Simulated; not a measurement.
# SN4Zn, PBEsol: a self-consistent calculation at fixed positions

Program: an electronic-structure code (development build), plane waves with its own PAW datasets. The cell is a known structure type with other elements put in, at an estimated volume. It was generated, and needn't be a real material.

## Input

Lengths are in Å, energies in eV and positions fractional. Keys for the starting density, mixing and convergence are left out.

```yaml
crystal:
  lattice:
    - [0.0, 3.608925, 3.608925]
    - [3.608925, 0.0, 3.608925]
    - [3.608925, 3.608925, 0.0]
  atoms:
    - { symbol: S, position: [0.0, 0.0, 0.0] }
    - { symbol: "N", position: [0.88, 0.88, 0.88] }
    - { symbol: "N", position: [0.88, 0.88, 0.36] }
    - { symbol: "N", position: [0.36, 0.88, 0.88] }
    - { symbol: "N", position: [0.88, 0.36, 0.88] }
    - { symbol: Zn, position: [0.75, 0.75, 0.75] }
kpoints:
  mp_grid: { grid: [4, 4, 4], shift: [0.0, 0.0, 0.0] }
magnetization:
  spin_polarized: false
scf:
  occupations: { method: fermi_dirac }
  lower_state_search: "off"
hamiltonian:
  pseudopotentials: { kind: paw }
  xc: pbesol
basis:
  ecutwfc: 420
```

## Result

- Free energy: -5668.2028 eV per cell, -944.7005 eV per atom (its zero depends on the PAW datasets)
- Energy extrapolated to zero smearing: -5668.0624 eV per cell
- Valence electrons: 38
- k-points at the start of the run: 8
- Spin: not polarised

Electrons near each atom are the smooth valence density's integral over a sphere (radii in Å: S 1.32, N 1.02, Zn 1.40). The spheres may overlap, only waves up to 11 Å⁻¹ are summed, and the values aren't ionic charges.

| Atom | Electrons |
|---|---|
| S 1 | 9.35 |
| N 2 | 5.31 |
| N 3 | 5.31 |
| N 4 | 5.31 |
| N 5 | 5.31 |
| Zn 6 | 14.97 |

Long-wave Fourier components of the smooth valence density, as its integral over the cell times exp(-iG·r), in electrons:

| h k l | d, Å | Re | Im |
|---|---|---|---|
| 0 0 1 | 4.167 | 9.95 | 14.9 |
| 0 1 0 | 4.167 | 9.95 | 14.9 |
| 1 0 0 | 4.167 | 9.95 | 14.9 |
| 1 1 1 | 4.167 | 9.95 | -14.9 |
| 0 1 1 | 3.609 | -5.04 | 0.00 |
| 1 0 1 | 3.609 | -5.04 | 0.00 |
| 1 1 0 | 3.609 | -5.04 | 0.00 |
| 0 1 -1 | 2.552 | 9.33 | 0.00 |
| 1 0 -1 | 2.552 | 9.33 | 0.00 |
| 1 1 2 | 2.552 | 9.33 | 0.00 |
| 1 2 1 | 2.552 | 9.33 | 0.00 |
| 1 -1 0 | 2.552 | 9.33 | 0.00 |
| 2 1 1 | 2.552 | 9.33 | 0.00 |
| 0 1 2 | 2.176 | -2.08 | -3.33 |

This state isn't known to be the ground state.
